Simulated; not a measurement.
# AlAs2Fe2, PBE: a self-consistent calculation at fixed positions

Program: an electronic-structure code (development build), plane waves with its own PAW datasets. The cell is a known structure type with other elements put in, at an estimated volume. It was generated, and needn't be a real material.

## Input

Lengths are in Å, energies in eV and positions fractional. Keys for the starting density, mixing and convergence are left out.

```yaml
crystal:
  lattice:
    - [0.0, 3.612662, 0.0]
    - [3.612662, 0.0, 0.0]
    - [1.806331, 1.806331, -5.937497]
  atoms:
    - { symbol: Al, position: [0.0, 0.0, 0.0] }
    - { symbol: As, position: [0.3542, 0.3542, 0.2916] }
    - { symbol: As, position: [0.6458, 0.6458, 0.7084] }
    - { symbol: Fe, position: [0.75, 0.25, 0.5], spin: 4, spin_axis: [0.27946, 0.27946, -0.91859] }
    - { symbol: Fe, position: [0.25, 0.75, 0.5], spin: -4, spin_axis: [0.27946, 0.27946, -0.91859] }
kpoints:
  mp_grid: { grid: [5, 5, 3], shift: [0.5, 0.5, 0.0] }
magnetization:
  noncollinear: true
  spin_orbit: false
scf:
  occupations: { method: fermi_dirac, width: 0.018 }
hamiltonian:
  pseudopotentials: { kind: paw }
  xc: pbe
basis:
  ecutwfc: 420
```

## Result

- Free energy: -19209.0879 eV per cell, -3841.8176 eV per atom (its zero depends on the PAW datasets)
- Energy extrapolated to zero smearing: -19209.0864 eV per cell
- Valence electrons: 65
- k-points at the start of the run: 24
- Spin: spinor wavefunctions, with every site's spin moment under 0.01 μB

Electrons near each atom are the smooth valence density's integral over a sphere (radii in Å: Al 1.40, As 1.40, Fe 1.40). The spheres may overlap, only waves up to 11 Å⁻¹ are summed, and the values aren't ionic charges.

| Atom | Electrons |
|---|---|
| Al 1 | 1.70 |
| As 2 | 14.82 |
| As 3 | 14.82 |
| Fe 4 | 16.76 |
| Fe 5 | 16.76 |

Long-wave Fourier components of the smooth valence density, as its integral over the cell times exp(-iG·r), in electrons:

| h k l | d, Å | Re | Im |
|---|---|---|---|
| 0 0 1 | 5.938 | -34.1 | 0.00 |
| 0 1 0 | 3.456 | -12.6 | 0.00 |
| 0 1 1 | 3.456 | -12.6 | 0.00 |
| 1 0 0 | 3.456 | -12.6 | 0.00 |
| 1 0 1 | 3.456 | -12.6 | 0.00 |
| 0 0 2 | 2.969 | 6.02 | 0.00 |
| 0 1 2 | 2.668 | 17.3 | 0.00 |
| 0 1 -1 | 2.668 | 17.3 | 0.00 |
| 1 0 2 | 2.668 | 17.3 | 0.00 |
| 1 0 -1 | 2.668 | 17.3 | 0.00 |
| 1 1 1 | 2.554 | -2.66 | 0.00 |
| 1 -1 0 | 2.554 | -2.67 | 0.00 |
| 1 1 0 | 2.347 | 15.1 | 0.00 |
| 1 1 2 | 2.347 | 15.1 | 0.00 |

This state isn't known to be the ground state.
